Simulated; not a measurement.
# S8Ta4, r2SCAN with spin-orbit coupling: a self-consistent calculation at fixed positions

Program: an electronic-structure code (development build), plane waves with its own PAW datasets. The cell is a known structure type with other elements put in, at an estimated volume. It was generated, and needn't be a real material.

## Input

Lengths are in Å, energies in eV and positions fractional. Keys for the starting density, mixing and convergence are left out.

```yaml
crystal:
  lattice:
    - [1.663776, 2.881744, 0.0]
    - [-1.663776, 2.881744, 0.0]
    - [0.0, 0.0, 24.220384]
  atoms:
    - { symbol: S, position: [0.3333, 0.3334, 0.684] }
    - { symbol: S, position: [0.6666, 0.6667, 0.184] }
    - { symbol: S, position: [0.3333, 0.3334, 0.816] }
    - { symbol: S, position: [0.6667, 0.6667, 0.316] }
    - { symbol: S, position: [0.3333, 0.3334, 0.06569] }
    - { symbol: S, position: [0.6666, 0.6667, 0.56569] }
    - { symbol: S, position: [0.3333, 0.3334, 0.43431] }
    - { symbol: S, position: [0.6667, 0.6667, 0.93431] }
    - { symbol: Ta, position: [0.0, 0.0, 0.0] }
    - { symbol: Ta, position: [0.0, 0.0, 0.5] }
    - { symbol: Ta, position: [0.0, 0.0, 0.25] }
    - { symbol: Ta, position: [0.0, 0.0, 0.75] }
kpoints:
  mp_grid: { grid: [6, 6, 1], shift: [0.0, 0.0, 0.5] }
magnetization:
  noncollinear: true
  spin_orbit: true
scf:
  occupations: { method: fermi_dirac, width: 0.0169 }
hamiltonian:
  pseudopotentials: { kind: paw_fr }
  xc: r2scan
total_charge: 1
basis:
  ecutwfc: 500
```

## Result

- Free energy: -46949.7108 eV per cell, -3912.4759 eV per atom (its zero depends on the PAW datasets)
- Energy extrapolated to zero smearing: -46949.7047 eV per cell
- Valence electrons: 99
- k-points at the start of the run: 13
- Spin: spinor wavefunctions, with every site's spin moment under 0.01 μB

Electrons near each atom are the smooth valence density's integral over a sphere (radii in Å: S 1.32, Ta 1.40). The spheres may overlap, only waves up to 11 Å⁻¹ are summed, and the values aren't ionic charges.

| Atom | Electrons |
|---|---|
| S 1 | 5.41 |
| S 2 | 5.41 |
| S 3 | 5.41 |
| S 4 | 5.41 |
| S 5 | 5.40 |
| S 6 | 5.40 |
| S 7 | 5.40 |
| S 8 | 5.40 |
| Ta 9 | 11.15 |
| Ta 10 | 11.15 |
| Ta 11 | 11.17 |
| Ta 12 | 11.17 |

Long-wave Fourier components of the smooth valence density, as its integral over the cell times exp(-iG·r), in electrons:

| h k l | d, Å | Re | Im |
|---|---|---|---|
| 0 0 2 | 12.110 | -0.02 | 0.00 |
| 0 0 4 | 6.055 | 39.2 | 0.00 |
| 0 0 6 | 4.037 | 0.17 | 0.00 |
| 0 0 8 | 3.027 | 5.19 | 0.00 |
| 0 1 0 | 2.882 | 15.1 | 0.00 |
| 1 0 0 | 2.882 | 15.1 | 0.00 |
| 1 1 0 | 2.882 | 15.1 | 0.00 |
| 0 1 1 | 2.862 | 4.39 | 0.00 |
| 0 1 -1 | 2.862 | -4.39 | 0.00 |
| 1 0 1 | 2.862 | 4.39 | 0.00 |
| 1 0 -1 | 2.862 | -4.39 | 0.00 |
| 1 1 1 | 2.862 | -4.39 | 0.00 |
| 1 1 -1 | 2.862 | 4.39 | 0.00 |
| 0 1 3 | 2.714 | -9.51 | 0.00 |

A later search on this cell and these settings reached a lower state, so the state above isn't the ground state.
